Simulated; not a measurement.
# Ir4Ni4Cs2, r2SCAN: a self-consistent calculation at fixed positions

Program: an electronic-structure code (development build), plane waves with its own PAW datasets. The cell is a known structure type with other elements put in, at an estimated volume. It was generated, and needn't be a real material.

## Input

Lengths are in Å, energies in eV and positions fractional. Keys for the starting density, mixing and convergence are left out.

```yaml
crystal:
  lattice:
    - [0.0, 5.072243, 3.154587]
    - [0.0, -5.072243, 3.154587]
    - [5.941661, 0.0, -3.154587]
  atoms:
    - { symbol: Ir, position: [0.74763, 0.49763, 0.99526] }
    - { symbol: Ir, position: [0.00237, 0.75237, 0.50474] }
    - { symbol: Ir, position: [0.25237, 0.50237, 0.00474] }
    - { symbol: Ir, position: [0.99763, 0.24763, 0.49526] }
    - { symbol: Ni, position: [0.696, 0.804, 0.25] }
    - { symbol: Ni, position: [0.054, 0.446, 0.25] }
    - { symbol: Ni, position: [0.304, 0.196, 0.75] }
    - { symbol: Ni, position: [0.946, 0.554, 0.75] }
    - { symbol: Cs, position: [0.375, 0.125, 0.25] }
    - { symbol: Cs, position: [0.625, 0.875, 0.75] }
kpoints:
  mp_grid: { grid: [4, 4, 3], shift: [0.5, 0.5, 0.0] }
magnetization:
  spin_polarized: false
scf:
  occupations: { method: cold, width: 0.0818 }
  lower_state_search: "off"
hamiltonian:
  pseudopotentials: { kind: paw }
  xc: r2scan
basis:
  ecutwfc: 500
```

## Result

- Free energy: -82539.4692 eV per cell, -8253.9469 eV per atom (its zero depends on the PAW datasets)
- Energy extrapolated to zero smearing: -82539.4704 eV per cell
- Valence electrons: 158
- k-points at the start of the run: 16
- Spin: not polarised

Electrons near each atom are the smooth valence density's integral over a sphere (radii in Å: Ir 1.40, Ni 1.38, Cs 1.40). The spheres may overlap, only waves up to 11 Å⁻¹ are summed, and the values aren't ionic charges.

| Atom | Electrons |
|---|---|
| Ir 1 | 16.18 |
| Ir 2 | 16.18 |
| Ir 3 | 16.18 |
| Ir 4 | 16.18 |
| Ni 5 | 18.30 |
| Ni 6 | 18.30 |
| Ni 7 | 18.30 |
| Ni 8 | 18.30 |
| Cs 9 | 6.75 |
| Cs 10 | 6.75 |

Long-wave Fourier components of the smooth valence density, as its integral over the cell times exp(-iG·r), in electrons:

| h k l | d, Å | Re | Im |
|---|---|---|---|
| 0 1 0 | 4.884 | -38.5 | 0.00 |
| 0 1 -1 | 4.884 | -38.5 | 0.00 |
| 1 0 0 | 4.884 | 38.5 | 0.00 |
| 1 0 -1 | 4.884 | -38.5 | 0.00 |
| 1 -1 1 | 3.858 | 30.3 | 0.00 |
| 1 -1 -1 | 3.858 | -30.3 | 0.00 |
| 0 1 1 | 3.185 | -9.61 | 0.00 |
| 0 1 -2 | 3.185 | -9.60 | 0.00 |
| 1 0 1 | 3.185 | -9.61 | 0.00 |
| 1 0 -2 | 3.185 | 9.60 | 0.00 |
| 0 0 2 | 2.971 | -20.5 | 0.00 |
| 1 -2 0 | 2.891 | 21.7 | 0.00 |
| 1 -2 1 | 2.891 | -21.7 | 0.00 |
| 2 -1 0 | 2.891 | -21.7 | 0.00 |

This state isn't known to be the ground state.
